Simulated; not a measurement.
# Sb8V4, PBE: a self-consistent calculation at fixed positions

Program: an electronic-structure code (development build), plane waves with its own PAW datasets. The cell is a known structure type with other elements put in, at an estimated volume. It was generated, and needn't be a real material.

## Input

Lengths are in Å, energies in eV and positions fractional. Keys for the starting density, mixing and convergence are left out.

```yaml
crystal:
  lattice:
    - [7.124584, 0.0, 0.0]
    - [0.0, 3.876232, 0.0]
    - [0.0, 0.0, 9.639473]
  atoms:
    - { symbol: Sb, position: [0.865, 0.25, 0.0407] }
    - { symbol: Sb, position: [0.635, 0.75, 0.5407] }
    - { symbol: Sb, position: [0.365, 0.25, 0.4593] }
    - { symbol: Sb, position: [0.135, 0.75, 0.9593] }
    - { symbol: V, position: [0.2498, 0.25, 0.1716] }
    - { symbol: V, position: [0.2502, 0.75, 0.6716] }
    - { symbol: V, position: [0.7498, 0.25, 0.3284] }
    - { symbol: V, position: [0.7502, 0.75, 0.8284] }
    - { symbol: Sb, position: [0.9369, 0.25, 0.6319] }
    - { symbol: Sb, position: [0.5631, 0.75, 0.1319] }
    - { symbol: Sb, position: [0.4369, 0.25, 0.8681] }
    - { symbol: Sb, position: [0.0631, 0.75, 0.3681] }
kpoints:
  mp_grid: { grid: [3, 5, 2], shift: [0.0, 0.5, 0.5] }
magnetization:
  spin_polarized: false
scf:
  occupations: { method: gaussian, width: 0.0234 }
  lower_state_search: "off"
hamiltonian:
  pseudopotentials: { kind: paw }
  xc: pbe
basis:
  ecutwfc: 420
```

## Result

- Free energy: -63522.5106 eV per cell, -5293.5426 eV per atom (its zero depends on the PAW datasets)
- Energy extrapolated to zero smearing: -63522.5087 eV per cell
- Valence electrons: 172
- k-points at the start of the run: 6
- Spin: not polarised

Electrons near each atom are the smooth valence density's integral over a sphere (radii in Å: Sb 1.40, V 1.40). The spheres may overlap, only waves up to 11 Å⁻¹ are summed, and the values aren't ionic charges.

| Atom | Electrons |
|---|---|
| Sb 1 | 13.22 |
| Sb 2 | 13.22 |
| Sb 3 | 13.22 |
| Sb 4 | 13.22 |
| V 5 | 11.87 |
| V 6 | 11.87 |
| V 7 | 11.87 |
| V 8 | 11.87 |
| Sb 9 | 13.10 |
| Sb 10 | 13.10 |
| Sb 11 | 13.10 |
| Sb 12 | 13.10 |

Long-wave Fourier components of the smooth valence density, as the integral over the cell of the density times exp(-iG·r), in electrons:

| h k l | d, Å | Re | Im |
|---|---|---|---|
| 1 0 1 | 5.729 | 0.80 | 0.00 |
| 1 0 -1 | 5.729 | 0.80 | 0.00 |
| 0 0 2 | 4.820 | 13.5 | 0.00 |
| 1 0 2 | 3.992 | -0.47 | 0.00 |
| 1 0 -2 | 3.992 | 0.47 | 0.00 |
| 0 1 1 | 3.596 | -13.3 | 0.00 |
| 0 1 -1 | 3.596 | 13.3 | 0.00 |
| 2 0 0 | 3.562 | -13.9 | 0.00 |
| 2 0 1 | 3.341 | -10.6 | 0.00 |
| 2 0 -1 | 3.341 | 10.6 | 0.00 |
| 1 1 1 | 3.211 | 0.89 | 0.00 |
| 1 1 -1 | 3.211 | 0.89 | 0.00 |
| 1 -1 1 | 3.211 | -0.89 | 0.00 |
| 1 -1 -1 | 3.211 | -0.89 | 0.00 |

This state isn't known to be the ground state.
